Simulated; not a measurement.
# Cu2O2SiP2, PBEsol: a self-consistent calculation at fixed positions

Program: an electronic-structure code (development build), plane waves with its own PAW datasets. The cell is a known structure type with other elements put in, at an estimated volume. It was generated, and needn't be a real material.

## Input

Lengths are in Å, energies in eV and positions fractional. Keys for the starting density, mixing and convergence are left out.

```yaml
crystal:
  lattice:
    - [2.485421, 4.304873, 0.0]
    - [-2.485421, 4.304873, 0.0]
    - [0.0, 0.0, 7.3603]
  atoms:
    - { symbol: Cu, position: [0.6667, 0.6666, 0.7], spin: 1, spin_axis: [-0.38357, -0.8638, 0.32668] }
    - { symbol: Cu, position: [0.3333, 0.3334, 0.3], spin: 1, spin_axis: [-0.26679, 0.70312, 0.65912] }
    - { symbol: O, position: [0.6667, 0.6666, 0.45] }
    - { symbol: O, position: [0.3333, 0.3334, 0.55] }
    - { symbol: Si, position: [0.0, 0.0, 0.0] }
    - { symbol: P, position: [0.6667, 0.6666, 0.25] }
    - { symbol: P, position: [0.3333, 0.3334, 0.75] }
kpoints:
  mp_grid: { grid: [4, 4, 3], shift: [0.0, 0.0, 0.0] }
magnetization:
  noncollinear: true
  spin_orbit: false
scf:
  occupations: { method: fermi_dirac }
hamiltonian:
  pseudopotentials: { kind: paw }
  xc: pbesol
basis:
  ecutwfc: 420
```

## Result

- Free energy: -16393.0292 eV per cell, -2341.8613 eV per atom (its zero depends on the PAW datasets)
- Energy extrapolated to zero smearing: -16392.9644 eV per cell
- Valence electrons: 64
- k-points at the start of the run: 17
- Spin: spinor wavefunctions, with every site's spin moment under 0.01 μB

Electrons near each atom are the smooth valence density's integral over a sphere (radii in Å: Cu 1.40, O 0.95, Si 1.40, P 1.39). The spheres may overlap, only waves up to 11 Å⁻¹ are summed, and the values aren't ionic charges.

| Atom | Electrons |
|---|---|
| Cu 1 | 18.40 |
| Cu 2 | 18.40 |
| O 3 | 5.89 |
| O 4 | 5.89 |
| Si 5 | 2.50 |
| P 6 | 5.63 |
| P 7 | 5.63 |

Long-wave Fourier components of the smooth valence density, as its integral over the cell times exp(-iG·r), in electrons:

| h k l | d, Å | Re | Im |
|---|---|---|---|
| 0 0 1 | 7.360 | -18.8 | 0.00 |
| 0 1 0 | 4.305 | -22.6 | 0.00 |
| 1 0 0 | 4.305 | -22.5 | 0.00 |
| 1 1 0 | 4.305 | -22.5 | 0.00 |
| 0 1 1 | 3.716 | -8.09 | 0.00 |
| 0 1 -1 | 3.716 | 30.2 | 0.00 |
| 1 0 1 | 3.716 | -8.11 | 0.00 |
| 1 0 -1 | 3.716 | 30.2 | 0.00 |
| 1 1 1 | 3.716 | 30.2 | 0.00 |
| 1 1 -1 | 3.716 | -8.11 | 0.00 |
| 0 0 2 | 3.680 | -20.7 | 0.00 |
| 0 1 2 | 2.797 | 20.1 | 0.00 |
| 0 1 -2 | 2.797 | 0.03 | 0.00 |
| 1 0 2 | 2.797 | 20.1 | 0.00 |

This state isn't known to be the ground state.
